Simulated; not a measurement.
# ThSe, r2SCAN: a self-consistent calculation at fixed positions

Program: an electronic-structure code (development build), plane waves with its own PAW datasets. The cell is a known structure type with other elements put in, at an estimated volume. It was generated, and needn't be a real material.

## Input

Lengths are in Å, energies in eV and positions fractional. Keys for the starting density, mixing and convergence are left out.

```yaml
crystal:
  lattice:
    - [0.0, 2.965718, 2.965718]
    - [2.965718, 0.0, 2.965718]
    - [2.965718, 2.965718, 0.0]
  atoms:
    - { symbol: Th, position: [0.0, 0.0, 0.0] }
    - { symbol: Se, position: [0.5, 0.5, 0.5] }
kpoints:
  mp_grid: { grid: [5, 5, 5], shift: [0.0, 0.0, 0.0] }
magnetization:
  spin_polarized: false
scf:
  occupations: { method: gaussian, width: 0.0537 }
  lower_state_search: "off"
hamiltonian:
  pseudopotentials: { kind: paw }
  xc: r2scan
basis:
  ecutwfc: 500
```

## Result

- Free energy: -18726.0699 eV per cell, -9363.0350 eV per atom (its zero depends on the PAW datasets)
- Energy extrapolated to zero smearing: -18726.0661 eV per cell
- Valence electrons: 28
- k-points at the start of the run: 10
- Spin: not polarised

Electrons near each atom are the smooth valence density's integral over a sphere (radii in Å: Th 1.40, Se 1.40). The spheres may overlap, only waves up to 11 Å⁻¹ are summed, and the values aren't ionic charges.

| Atom | Electrons |
|---|---|
| Th 1 | 8.54 |
| Se 2 | 15.38 |

Long-wave Fourier components of the smooth valence density, as its integral over the cell times exp(-iG·r), in electrons:

| h k l | d, Å | Re | Im |
|---|---|---|---|
| 0 0 1 | 3.425 | -6.97 | 0.00 |
| 0 1 0 | 3.425 | -6.97 | 0.00 |
| 1 0 0 | 3.425 | -6.97 | 0.00 |
| 1 1 1 | 3.425 | -6.97 | 0.00 |
| 0 1 1 | 2.966 | 14.5 | 0.00 |
| 1 0 1 | 2.966 | 14.5 | 0.00 |
| 1 1 0 | 2.966 | 14.5 | 0.00 |
| 0 1 -1 | 2.097 | 9.48 | 0.00 |
| 1 0 -1 | 2.097 | 9.48 | 0.00 |
| 1 1 2 | 2.097 | 9.48 | 0.00 |
| 1 2 1 | 2.097 | 9.48 | 0.00 |
| 1 -1 0 | 2.097 | 9.48 | 0.00 |
| 2 1 1 | 2.097 | 9.48 | 0.00 |
| 1 1 -1 | 1.788 | -6.37 | 0.00 |

This state isn't known to be the ground state.
